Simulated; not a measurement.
# Cd6P5, a composed functional: a self-consistent calculation at fixed positions

Program: an electronic-structure code (development build), plane waves with its own PAW datasets. The cell is a crystal's, with a point defect. It was generated, and needn't be a real material.

## Input

Lengths are in Å, energies in eV and positions fractional. Keys for the starting density, mixing and convergence are left out.

```yaml
crystal:
  lattice:
    - [6.210163, -0.018289, -0.106418]
    - [-0.018289, 6.203531, 0.046355]
    - [-0.106418, 0.046355, 6.089525]
  atoms:
    - { symbol: Cd, position: [0.994712, 0.506774, 0.506726] }
    - { symbol: Cd, position: [0.001536, 0.491435, 0.996523] }
    - { symbol: Cd, position: [0.503449, 0.997518, 0.501533] }
    - { symbol: Cd, position: [0.996482, 0.005521, 0.497765] }
    - { symbol: Cd, position: [0.489239, 0.995128, 0.9937] }
    - { symbol: Cd, position: [0.502429, 0.502742, 0.003565] }
    - { symbol: P, position: [0.257207, 0.239908, 0.246773] }
    - { symbol: P, position: [0.258425, 0.758339, 0.75385] }
    - { symbol: P, position: [0.75506, 0.748092, 0.257832] }
    - { symbol: P, position: [0.755197, 0.24603, 0.746759] }
    - { symbol: P, position: [0.053882, 0.95858, 0.993591] }
kpoints:
  mp_grid: { grid: [3, 3, 3], shift: [0.5, 0.5, 0.5] }
magnetization:
  spin_polarized: false
scf:
  occupations: { method: fermi_dirac, width: 0.0455 }
  lower_state_search: "off"
hamiltonian:
  pseudopotentials: { kind: paw }
  xc: { exchange: rpbe, correlation: lyp }
basis:
  ecutwfc: 420
```

## Result

- Free energy: -53351.3427 eV per cell, -4850.1221 eV per atom (its zero depends on the PAW datasets)
- Energy extrapolated to zero smearing: -53351.3289 eV per cell
- Valence electrons: 145
- k-points at the start of the run: 14
- Spin: not polarised

Electrons near each atom are the smooth valence density's integral over a sphere (radii in Å: Cd 1.40, P 1.39). The spheres may overlap, only waves up to 11 Å⁻¹ are summed, and the values aren't ionic charges.

| Atom | Electrons |
|---|---|
| Cd 1 | 18.82 |
| Cd 2 | 18.82 |
| Cd 3 | 18.85 |
| Cd 4 | 18.84 |
| Cd 5 | 18.89 |
| Cd 6 | 18.80 |
| P 7 | 4.52 |
| P 8 | 4.70 |
| P 9 | 4.53 |
| P 10 | 4.51 |
| P 11 | 4.37 |

Long-wave Fourier components of the smooth valence density, as its integral over the cell times exp(-iG·r), in electrons:

| h k l | d, Å | Re | Im |
|---|---|---|---|
| 1 0 0 | 6.207 | 3.55 | -0.98 |
| 0 1 0 | 6.203 | 4.28 | 1.31 |
| 0 0 1 | 6.086 | 3.73 | 1.52 |
| 1 0 -1 | 4.423 | -29.6 | -4.14 |
| 1 -1 0 | 4.400 | -29.9 | -1.28 |
| 0 1 1 | 4.377 | -29.5 | 0.33 |
| 1 1 0 | 4.376 | -29.3 | -3.39 |
| 0 1 -1 | 4.312 | -29.4 | 0.13 |
| 1 0 1 | 4.273 | -29.3 | -3.12 |
| 1 -1 -1 | 3.627 | 2.40 | 11.1 |
| 1 1 -1 | 3.576 | 2.19 | -10.7 |
| 1 1 1 | 3.530 | 2.87 | 4.88 |
| 1 -1 1 | 3.508 | 1.39 | -12.9 |
| 2 0 0 | 3.104 | 76.1 | 1.51 |

This state isn't known to be the ground state.
